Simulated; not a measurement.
# Te4Sn4Br4, r2SCAN: a self-consistent calculation at fixed positions

Program: an electronic-structure code (development build), plane waves with its own PAW datasets. The cell is a known structure type with other elements put in, then strained and with its atoms displaced. It was generated, and needn't be a real material.

## Input

Lengths are in Å, energies in eV and positions fractional. Keys for the starting density, mixing and convergence are left out.

```yaml
crystal:
  lattice:
    - [7.254002, 0.215757, -0.059999]
    - [0.22242, 7.332778, 0.118862]
    - [3.377584, 0.21823, 7.35544]
  atoms:
    - { symbol: Te, position: [0.760804, 0.132888, 0.449394] }
    - { symbol: Te, position: [0.738937, 0.6085, 0.066425] }
    - { symbol: Te, position: [0.230631, 0.861916, 0.574246] }
    - { symbol: Te, position: [0.283085, 0.368553, 0.940111] }
    - { symbol: Sn, position: [0.865679, 0.309875, 0.13985] }
    - { symbol: Sn, position: [0.650992, 0.802198, 0.377169] }
    - { symbol: Sn, position: [0.153745, 0.685339, 0.878478] }
    - { symbol: Sn, position: [0.351283, 0.209957, 0.609953] }
    - { symbol: Br, position: [0.776942, 0.097029, 0.882912] }
    - { symbol: Br, position: [0.733849, 0.605011, 0.575544] }
    - { symbol: Br, position: [0.228627, 0.888352, 0.07818] }
    - { symbol: Br, position: [0.275156, 0.388407, 0.408777] }
kpoints:
  mp_grid: { grid: [3, 3, 3], shift: [0.0, 0.0, 0.0] }
magnetization:
  spin_polarized: false
scf:
  occupations: { method: fermi_dirac }
  lower_state_search: "off"
hamiltonian:
  pseudopotentials: { kind: paw }
  xc: r2scan
basis:
  ecutwfc: 500
```

## Result

- Free energy: -63305.2735 eV per cell, -5275.4395 eV per atom (its zero depends on the PAW datasets)
- Energy extrapolated to zero smearing: -63305.1707 eV per cell
- Valence electrons: 148
- k-points at the start of the run: 14
- Spin: not polarised

Electrons near each atom are the smooth valence density's integral over a sphere (radii in Å: Te 1.40, Sn 1.40, Br 1.40). The spheres may overlap, only waves up to 11 Å⁻¹ are summed, and the values aren't ionic charges.

| Atom | Electrons |
|---|---|
| Te 1 | 14.25 |
| Te 2 | 14.28 |
| Te 3 | 14.23 |
| Te 4 | 14.22 |
| Sn 5 | 12.41 |
| Sn 6 | 12.42 |
| Sn 7 | 12.43 |
| Sn 8 | 12.49 |
| Br 9 | 6.02 |
| Br 10 | 6.20 |
| Br 11 | 6.11 |
| Br 12 | 6.26 |

Long-wave Fourier components of the smooth valence density, as its integral over the cell times exp(-iG·r), in electrons:

| h k l | d, Å | Re | Im |
|---|---|---|---|
| 0 0 1 | 7.380 | -2.08 | 0.46 |
| 0 1 0 | 7.320 | -4.04 | -1.41 |
| 1 0 0 | 6.613 | -0.25 | -0.31 |
| 1 0 1 | 6.390 | 52.9 | -3.63 |
| 0 1 1 | 5.284 | -31.3 | 3.74 |
| 0 1 -1 | 5.114 | -29.0 | -1.51 |
| 1 1 0 | 5.011 | -1.88 | 1.58 |
| 1 1 1 | 4.985 | -20.4 | 2.16 |
| 1 -1 0 | 4.809 | -3.26 | -0.89 |
| 1 -1 1 | 4.659 | 14.9 | -2.34 |
| 1 0 -1 | 4.154 | -16.8 | -1.62 |
| 1 0 2 | 3.989 | -3.93 | -4.83 |
| 0 0 2 | 3.690 | 38.0 | -1.55 |
| 0 2 0 | 3.660 | -26.9 | 1.13 |

This state isn't known to be the ground state.
